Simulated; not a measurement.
# Rb2O, a composed functional: a self-consistent calculation at fixed positions

Program: an electronic-structure code (development build), plane waves with its own PAW datasets. The cell matches entry 9009067 of the Crystallography Open Database, at 0.973 times its volume per atom.

## Input

Lengths are in Å, energies in eV and positions fractional. Keys for the starting density, mixing and convergence are left out.

```yaml
crystal:
  lattice:
    - [0.0, 3.339782, 3.339782]
    - [3.339782, 0.0, 3.339782]
    - [3.339782, 3.339782, 0.0]
  atoms:
    - { symbol: Rb, position: [0.25, 0.25, 0.25] }
    - { symbol: Rb, position: [0.75, 0.75, 0.75] }
    - { symbol: O, position: [0.0, 0.0, 0.0] }
kpoints:
  mp_grid: { grid: [3, 3, 3], shift: [0, 0, 0] }
magnetization:
  spin_polarized: false
scf:
  occupations: { method: gaussian, width: 0.0421 }
hamiltonian:
  pseudopotentials: { kind: paw }
  xc:
    exchange: pbe
    correlation: pbe
    exx: { coeff: 0.432, omega: 0.178 }
basis:
  ecutwfc: 420
```

## Result

The hybrid ran on the mesh above. Its free energy and density were then corrected to a 5×5×5 mesh, by adding the change that a PBE run showed between the two meshes.

- Free energy: -7110.2860 eV per cell, -2370.0953 eV per atom (its zero depends on the PAW datasets)
- Valence electrons: 24
- k-points at the start of the run: 4
- Spin: not polarised

Electrons near each atom are the smooth valence density's integral over a sphere (radii in Å: Rb 1.40, O 0.95). The spheres may overlap, only waves up to 11 Å⁻¹ are summed, and the values aren't ionic charges.

| Atom | Electrons |
|---|---|
| Rb 1 | 7.52 |
| Rb 2 | 7.52 |
| O 3 | 5.58 |

Long-wave Fourier components of the smooth valence density, as its integral over the cell times exp(-iG·r), in electrons:

| h k l | d, Å | Re | Im |
|---|---|---|---|
| 0 0 1 | 3.856 | 5.54 | 0.00 |
| 0 1 0 | 3.856 | 5.54 | 0.00 |
| 1 0 0 | 3.856 | 5.54 | 0.00 |
| 1 1 1 | 3.856 | 5.54 | 0.00 |
| 0 1 1 | 3.340 | -4.50 | 0.00 |
| 1 0 1 | 3.340 | -4.50 | 0.00 |
| 1 1 0 | 3.340 | -4.50 | 0.00 |
| 0 1 -1 | 2.362 | 9.28 | 0.00 |
| 1 0 -1 | 2.362 | 9.28 | 0.00 |
| 1 1 2 | 2.362 | 9.28 | 0.00 |
| 1 2 1 | 2.362 | 9.28 | 0.00 |
| 1 -1 0 | 2.362 | 9.28 | 0.00 |
| 2 1 1 | 2.362 | 9.28 | 0.00 |
| 0 1 2 | 2.014 | 2.96 | 0.00 |

This state isn't known to be the ground state.
